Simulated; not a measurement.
# Mo2O4, PBE: a self-consistent calculation at fixed positions

Program: an electronic-structure code (development build), plane waves with its own PAW datasets. The cell is a known structure type with other elements put in, at an estimated volume. It was generated, and needn't be a real material.

## Input

Lengths are in Å, energies in eV and positions fractional. Keys for the starting density, mixing and convergence are left out.

```yaml
crystal:
  lattice:
    - [4.61687529, 0.0, 0.0]
    - [0.0, 4.61687529, 0.0]
    - [0.0, 0.0, 3.03491071]
  atoms:
    - { symbol: Mo, position: [0.0, 0.0, 0.0], spin: 2.0 }
    - { symbol: Mo, position: [0.5, 0.5, 0.5], spin: 2.0 }
    - { symbol: O, position: [0.304, 0.304, 0.0] }
    - { symbol: O, position: [0.696, 0.696, 0.0] }
    - { symbol: O, position: [0.804, 0.196, 0.5] }
    - { symbol: O, position: [0.196, 0.804, 0.5] }
kpoints:
  mp_grid: { grid: [4, 4, 6], shift: [0.5, 0.5, 0.5] }
magnetization:
  spin_polarized: true
scf:
  occupations: { method: gaussian, width: 0.042 }
  lower_state_search: "off"
hamiltonian:
  pseudopotentials: { kind: paw }
  xc: pbe
basis:
  ecutwfc: 420
```

## Result

- Free energy: -12182.0414 eV per cell, -2030.3402 eV per atom (its zero depends on the PAW datasets)
- Energy extrapolated to zero smearing: -12182.0400 eV per cell
- Valence electrons: 52
- k-points at the start of the run: 9
- Spin: collinear
- Total spin moment of the cell: about -1.3 μB

Electrons near each atom are the smooth valence density's integral over a sphere (radii in Å: Mo 1.40, O 0.95). The spheres may overlap, only waves up to 11 Å⁻¹ are summed, and the values aren't ionic charges. The spin moments are the program's own, from other spheres that don't overlap.

| Atom | Electrons | Spin moment, μB |
|---|---|---|
| Mo 1 | 13.40 | -0.37 |
| Mo 2 | 13.40 | -0.37 |
| O 3 | 5.82 | -0.02 |
| O 4 | 5.82 | -0.02 |
| O 5 | 5.82 | -0.02 |
| O 6 | 5.82 | -0.02 |

Long-wave Fourier components of the smooth valence density, as its integral over the cell times exp(-iG·r), in electrons:

| h k l | d, Å | Re | Im |
|---|---|---|---|
| 1 1 0 | 3.265 | 18.4 | 0.00 |
| 1 -1 0 | 3.265 | 18.4 | 0.00 |
| 0 1 1 | 2.536 | 7.41 | 0.00 |
| 0 1 -1 | 2.536 | 7.41 | 0.00 |
| 1 0 1 | 2.536 | 7.41 | 0.00 |
| 1 0 -1 | 2.536 | 7.41 | 0.00 |
| 0 2 0 | 2.308 | -0.09 | 0.00 |
| 2 0 0 | 2.308 | -0.09 | 0.00 |
| 1 1 1 | 2.223 | -12.3 | 0.00 |
| 1 1 -1 | 2.223 | -12.3 | 0.00 |
| 1 -1 1 | 2.223 | 12.3 | 0.00 |
| 1 -1 -1 | 2.223 | 12.3 | 0.00 |
| 1 2 0 | 2.065 | 7.51 | 0.00 |
| 1 -2 0 | 2.065 | -7.51 | 0.00 |

This state isn't known to be the ground state.
